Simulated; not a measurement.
# Y2Bi4Co2, PBE: a self-consistent calculation at fixed positions

Program: an electronic-structure code (development build), plane waves with its own PAW datasets. The cell is a known structure type with other elements put in, then strained and with its atoms displaced. It was generated, and needn't be a real material.

## Input

Lengths are in Å, energies in eV and positions fractional. Keys for the starting density, mixing and convergence are left out.

```yaml
crystal:
  lattice:
    - [4.477112, 0.082722, 0.094659]
    - [2.069704, -9.031754, 0.126416]
    - [-0.093744, 0.038371, -4.512023]
  atoms:
    - { symbol: "Y", position: [0.074498, 0.793152, 0.725406] }
    - { symbol: "Y", position: [0.913849, 0.221657, 0.245095] }
    - { symbol: Bi, position: [0.26496, 0.51159, 0.244817] }
    - { symbol: Bi, position: [0.716518, 0.517699, 0.756241] }
    - { symbol: Bi, position: [0.485684, 0.078682, 0.77464] }
    - { symbol: Bi, position: [0.571974, 0.91283, 0.20435] }
    - { symbol: Co, position: [0.666309, 0.648829, 0.220071] }
    - { symbol: Co, position: [0.290763, 0.358141, 0.742193] }
kpoints:
  mp_grid: { grid: [4, 2, 4], shift: [0.0, 0.5, 0.0] }
magnetization:
  spin_polarized: false
scf:
  occupations: { method: fermi_dirac }
  lower_state_search: "off"
hamiltonian:
  pseudopotentials: { kind: paw }
  xc: pbe
basis:
  ecutwfc: 420
```

## Result

- Free energy: -67534.0453 eV per cell, -8441.7557 eV per atom (its zero depends on the PAW datasets)
- Energy extrapolated to zero smearing: -67533.9632 eV per cell
- Valence electrons: 116
- k-points at the start of the run: 16
- Spin: not polarised

Electrons near each atom are the smooth valence density's integral over a sphere (radii in Å: Y 1.40, Bi 1.40, Co 1.39). The spheres may overlap, only waves up to 11 Å⁻¹ are summed, and the values aren't ionic charges.

| Atom | Electrons |
|---|---|
| Y 1 | 8.84 |
| Y 2 | 8.78 |
| Bi 3 | 13.14 |
| Bi 4 | 13.14 |
| Bi 5 | 13.20 |
| Bi 6 | 13.24 |
| Co 7 | 17.17 |
| Co 8 | 16.77 |

Long-wave Fourier components of the smooth valence density, as its integral over the cell times exp(-iG·r), in electrons:

| h k l | d, Å | Re | Im |
|---|---|---|---|
| 0 1 0 | 9.067 | -19.2 | 3.41 |
| 0 2 0 | 4.534 | 11.7 | -1.83 |
| 0 0 1 | 4.508 | 6.71 | 0.49 |
| 1 0 0 | 4.380 | -21.9 | 2.52 |
| 1 1 0 | 4.304 | -22.5 | 1.35 |
| 0 1 -1 | 4.067 | -17.0 | 1.76 |
| 0 1 1 | 4.008 | 20.4 | 2.85 |
| 1 -1 0 | 3.662 | 13.1 | 7.13 |
| 1 2 0 | 3.532 | 4.69 | 4.87 |
| 0 2 -1 | 3.227 | 17.4 | -4.89 |
| 1 0 -1 | 3.201 | -21.9 | 2.87 |
| 1 1 -1 | 3.186 | 13.3 | -0.55 |
| 0 2 1 | 3.168 | -12.7 | -0.26 |
| 1 0 1 | 3.085 | 11.4 | 5.45 |

This state isn't known to be the ground state.
